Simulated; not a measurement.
# Cu2Si2Eu, r2SCAN: a self-consistent calculation at fixed positions

Program: an electronic-structure code (development build), plane waves with its own PAW datasets. The cell is a known structure type with other elements put in, at an estimated volume. It was generated, and needn't be a real material.

## Input

Lengths are in Å, energies in eV and positions fractional. Keys for the starting density, mixing and convergence are left out.

```yaml
crystal:
  lattice:
    - [0.0, 4.210813, 0.0]
    - [4.210813, 0.0, 0.0]
    - [2.105407, 2.105407, -5.012873]
  atoms:
    - { symbol: Cu, position: [0.75, 0.25, 0.5] }
    - { symbol: Cu, position: [0.25, 0.75, 0.5] }
    - { symbol: Si, position: [0.379, 0.379, 0.242] }
    - { symbol: Si, position: [0.621, 0.621, 0.758] }
    - { symbol: Eu, position: [0.0, 0.0, 0.0] }
kpoints:
  mp_grid: { grid: [5, 5, 4], shift: [0.5, 0.5, 0.0] }
magnetization:
  spin_polarized: false
scf:
  occupations: { method: fermi_dirac }
  lower_state_search: standard
hamiltonian:
  pseudopotentials: { kind: paw }
  xc: r2scan
basis:
  ecutwfc: 500
```

## Result

- Free energy: -23316.0528 eV per cell, -4663.2106 eV per atom (its zero depends on the PAW datasets)
- Energy extrapolated to zero smearing: -23315.9958 eV per cell
- Valence electrons: 63
- k-points at the start of the run: 33
- Spin: not polarised

Electrons near each atom are the smooth valence density's integral over a sphere (radii in Å: Cu 1.40, Si 1.40, Eu 1.40). The spheres may overlap, only waves up to 11 Å⁻¹ are summed, and the values aren't ionic charges.

| Atom | Electrons |
|---|---|
| Cu 1 | 18.66 |
| Cu 2 | 18.66 |
| Si 3 | 3.51 |
| Si 4 | 3.51 |
| Eu 5 | 14.67 |

Long-wave Fourier components of the smooth valence density, as its integral over the cell times exp(-iG·r), in electrons:

| h k l | d, Å | Re | Im |
|---|---|---|---|
| 0 0 1 | 5.013 | -20.6 | 0.00 |
| 0 1 0 | 3.882 | 8.90 | 0.00 |
| 0 1 1 | 3.882 | 8.90 | 0.00 |
| 1 0 0 | 3.882 | 8.90 | 0.00 |
| 1 0 1 | 3.882 | 8.90 | 0.00 |
| 1 1 1 | 2.978 | -17.5 | 0.00 |
| 1 -1 0 | 2.978 | -17.6 | 0.00 |
| 0 1 -1 | 2.618 | 9.21 | 0.00 |
| 1 0 -1 | 2.618 | 9.21 | 0.00 |
| 0 1 2 | 2.618 | 9.21 | 0.00 |
| 1 0 2 | 2.618 | 9.21 | 0.00 |
| 1 -1 1 | 2.560 | 35.1 | 0.00 |
| 1 -1 -1 | 2.560 | 35.1 | 0.00 |
| 1 1 0 | 2.560 | 35.1 | 0.00 |

This state isn't known to be the ground state.
